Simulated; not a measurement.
# Al2W2O8, a composed functional: a self-consistent calculation at fixed positions

Program: an electronic-structure code (development build), plane waves with its own PAW datasets. The cell is strained, with displaced atoms. It was generated, and needn't be a real material.

## Input

Lengths are in Å, energies in eV and positions fractional. Keys for the starting density, mixing and convergence are left out.

```yaml
crystal:
  lattice:
    - [4.535963, 2.950763, -0.081617]
    - [4.483458, -2.867298, -0.06767]
    - [0.255148, 0.012762, -4.657658]
  atoms:
    - { symbol: Al, position: [0.253109, 0.26881, 0.494604] }
    - { symbol: Al, position: [0.744489, 0.74039, 0.488651] }
    - { symbol: W, position: [0.767301, 0.239629, 0.993136] }
    - { symbol: W, position: [0.226921, 0.777549, 0.990914] }
    - { symbol: O, position: [0.409407, 0.884271, 0.707869] }
    - { symbol: O, position: [0.085701, 0.604451, 0.289374] }
    - { symbol: O, position: [0.617857, 0.096918, 0.297201] }
    - { symbol: O, position: [0.919563, 0.3883, 0.697385] }
    - { symbol: O, position: [0.104053, 0.114303, 0.218195] }
    - { symbol: O, position: [0.885128, 0.891883, 0.802869] }
    - { symbol: O, position: [0.397222, 0.405871, 0.793685] }
    - { symbol: O, position: [0.604584, 0.592385, 0.180016] }
kpoints:
  mp_grid: { grid: [4, 4, 4], shift: [0.5, 0.0, 0.0] }
magnetization:
  spin_polarized: false
scf:
  occupations: { method: fermi_dirac }
  lower_state_search: "off"
hamiltonian:
  pseudopotentials: { kind: paw }
  xc: { exchange: r2scan, correlation: pbe }
basis:
  ecutwfc: 500
```

## Result

- Free energy: -26431.5100 eV per cell, -2202.6258 eV per atom (its zero depends on the PAW datasets)
- Energy extrapolated to zero smearing: -26431.5095 eV per cell
- Valence electrons: 82
- k-points at the start of the run: 32
- Spin: not polarised

Electrons near each atom are the smooth valence density's integral over a sphere (radii in Å: Al 1.40, W 1.40, O 0.95). The spheres may overlap, only waves up to 11 Å⁻¹ are summed, and the values aren't ionic charges.

| Atom | Electrons |
|---|---|
| Al 1 | 3.35 |
| Al 2 | 3.30 |
| W 3 | 13.45 |
| W 4 | 13.40 |
| O 5 | 5.94 |
| O 6 | 5.94 |
| O 7 | 5.92 |
| O 8 | 5.95 |
| O 9 | 5.86 |
| O 10 | 5.89 |
| O 11 | 5.83 |
| O 12 | 5.86 |

Long-wave Fourier components of the smooth valence density, as its integral over the cell times exp(-iG·r), in electrons:

| h k l | d, Å | Re | Im |
|---|---|---|---|
| 1 0 0 | 4.926 | 3.20 | 0.96 |
| 0 1 0 | 4.846 | 1.50 | -0.05 |
| 0 0 1 | 4.653 | 18.1 | 0.89 |
| 1 1 0 | 4.498 | 16.3 | -0.55 |
| 1 0 1 | 3.457 | 1.87 | -0.48 |
| 0 1 1 | 3.416 | 0.31 | 0.72 |
| 1 1 1 | 3.356 | 20.2 | 0.14 |
| 1 0 -1 | 3.313 | 0.30 | 1.53 |
| 0 1 -1 | 3.299 | 2.20 | 1.09 |
| 1 1 -1 | 3.125 | 18.9 | -1.10 |
| 1 -1 0 | 2.909 | -12.5 | 1.10 |
| 2 1 0 | 2.685 | -1.63 | 0.08 |
| 1 2 0 | 2.646 | 0.41 | -0.07 |
| 1 -1 1 | 2.471 | -3.49 | -1.55 |

This state isn't known to be the ground state.
